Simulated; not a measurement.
# Si2Pt2La, BLYP: a self-consistent calculation at fixed positions

Program: an electronic-structure code (development build), plane waves with its own PAW datasets. The cell is strained, with displaced atoms. It was generated, and needn't be a real material.

## Input

Lengths are in Å, energies in eV and positions fractional. Keys for the starting density, mixing and convergence are left out.

```yaml
crystal:
  lattice:
    - [-0.037979, 4.334917, 0.02924]
    - [4.27484, -0.037979, -0.0271]
    - [2.149494, 2.114953, -5.079739]
  atoms:
    - { symbol: Si, position: [0.373783, 0.440386, 0.213385] }
    - { symbol: Si, position: [0.611466, 0.656476, 0.712625] }
    - { symbol: Pt, position: [0.746496, 0.243637, 0.532657] }
    - { symbol: Pt, position: [0.204268, 0.763726, 0.474407] }
    - { symbol: La, position: [0.972906, 0.004646, 0.003045] }
kpoints:
  mp_grid: { grid: [5, 5, 4], shift: [0.5, 0.0, 0.5] }
magnetization:
  spin_polarized: false
scf:
  occupations: { method: cold, width: 0.0771 }
  lower_state_search: "off"
hamiltonian:
  pseudopotentials: { kind: paw }
  xc: blyp
basis:
  ecutwfc: 420
```

## Result

- Free energy: -32650.0133 eV per cell, -6530.0027 eV per atom (its zero depends on the PAW datasets)
- Energy extrapolated to zero smearing: -32650.0139 eV per cell
- Valence electrons: 55
- k-points at the start of the run: 50
- Spin: not polarised

Electrons near each atom are the smooth valence density's integral over a sphere (radii in Å: Si 1.40, Pt 1.40, La 1.40). The spheres may overlap, only waves up to 11 Å⁻¹ are summed, and the values aren't ionic charges.

| Atom | Electrons |
|---|---|
| Si 1 | 3.54 |
| Si 2 | 3.92 |
| Pt 3 | 17.25 |
| Pt 4 | 17.22 |
| La 5 | 8.25 |

Long-wave Fourier components of the smooth valence density, as its integral over the cell times exp(-iG·r), in electrons:

| h k l | d, Å | Re | Im |
|---|---|---|---|
| 0 0 1 | 5.080 | -22.0 | 0.52 |
| 1 0 0 | 4.006 | 6.48 | 1.42 |
| 1 0 1 | 3.968 | -4.96 | -0.93 |
| 0 1 1 | 3.957 | 6.66 | -0.22 |
| 0 1 0 | 3.922 | 4.66 | 0.68 |
| 1 -1 0 | 3.070 | -15.3 | -2.22 |
| 1 1 1 | 3.017 | -14.9 | -1.92 |
| 1 0 -1 | 2.686 | 5.20 | 0.61 |
| 0 1 2 | 2.671 | -1.49 | 0.37 |
| 1 0 2 | 2.652 | 13.1 | 1.93 |
| 1 -1 -1 | 2.649 | 21.8 | 4.47 |
| 0 1 -1 | 2.639 | -0.87 | -0.48 |
| 1 -1 1 | 2.607 | 20.3 | 3.29 |
| 1 1 0 | 2.595 | 21.7 | 2.84 |

This state isn't known to be the ground state.
